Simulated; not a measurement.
# La2O4Na2, PBE: a self-consistent calculation at fixed positions

Program: an electronic-structure code (development build), plane waves with its own PAW datasets. The cell is a known structure type with other elements put in, at an estimated volume. It was generated, and needn't be a real material.

## Input

Lengths are in Å, energies in eV and positions fractional. Keys for the starting density, mixing and convergence are left out.

```yaml
crystal:
  lattice:
    - [3.267356, 0.0, 0.0]
    - [-1.633678, 2.829618, 0.0]
    - [0.0, 0.0, 12.878136]
  atoms:
    - { symbol: La, position: [0.6667, 0.3333, 0.25] }
    - { symbol: La, position: [0.3334, 0.6667, 0.75] }
    - { symbol: O, position: [0.3333, 0.6667, 0.1418] }
    - { symbol: O, position: [0.6666, 0.3333, 0.6418] }
    - { symbol: O, position: [0.3333, 0.6667, 0.3582] }
    - { symbol: O, position: [0.6667, 0.3334, 0.8582] }
    - { symbol: Na, position: [0.0, 0.0, 0.0] }
    - { symbol: Na, position: [0.0, 0.0, 0.5] }
kpoints:
  mp_grid: { grid: [6, 6, 2], shift: [0.0, 0.0, 0.5] }
magnetization:
  spin_polarized: false
scf:
  occupations: { method: fermi_dirac, width: 0.0169 }
  lower_state_search: "off"
hamiltonian:
  pseudopotentials: { kind: paw }
  xc: pbe
basis:
  ecutwfc: 420
```

## Result

- Free energy: -17751.5799 eV per cell, -2218.9475 eV per atom (its zero depends on the PAW datasets)
- Energy extrapolated to zero smearing: -17751.5799 eV per cell
- Valence electrons: 64
- k-points at the start of the run: 36
- Spin: not polarised

Electrons near each atom are the smooth valence density's integral over a sphere (radii in Å: La 1.40, O 0.95, Na 1.40). The spheres may overlap, only waves up to 11 Å⁻¹ are summed, and the values aren't ionic charges.

| Atom | Electrons |
|---|---|
| La 1 | 8.59 |
| La 2 | 8.59 |
| O 3 | 5.69 |
| O 4 | 5.69 |
| O 5 | 5.69 |
| O 6 | 5.69 |
| Na 7 | 8.25 |
| Na 8 | 8.25 |

Long-wave Fourier components of the smooth valence density, as its integral over the cell times exp(-iG·r), in electrons:

| h k l | d, Å | Re | Im |
|---|---|---|---|
| 0 0 2 | 6.439 | -5.55 | 0.00 |
| 0 0 4 | 3.220 | 5.22 | 0.00 |
| 0 1 0 | 2.830 | 0.51 | 0.00 |
| 1 0 0 | 2.830 | 0.50 | 0.00 |
| 1 -1 0 | 2.830 | 0.50 | 0.00 |
| 0 1 1 | 2.764 | 5.53 | 0.00 |
| 0 1 -1 | 2.764 | -5.54 | 0.00 |
| 1 0 1 | 2.764 | -5.53 | 0.00 |
| 1 0 -1 | 2.764 | 5.54 | 0.00 |
| 1 -1 1 | 2.764 | 5.54 | 0.01 |
| 1 -1 -1 | 2.764 | -5.54 | -0.01 |
| 0 1 2 | 2.591 | 17.4 | 0.00 |
| 0 1 -2 | 2.591 | 17.4 | 0.00 |
| 1 0 2 | 2.591 | 17.4 | 0.00 |

This state isn't known to be the ground state.
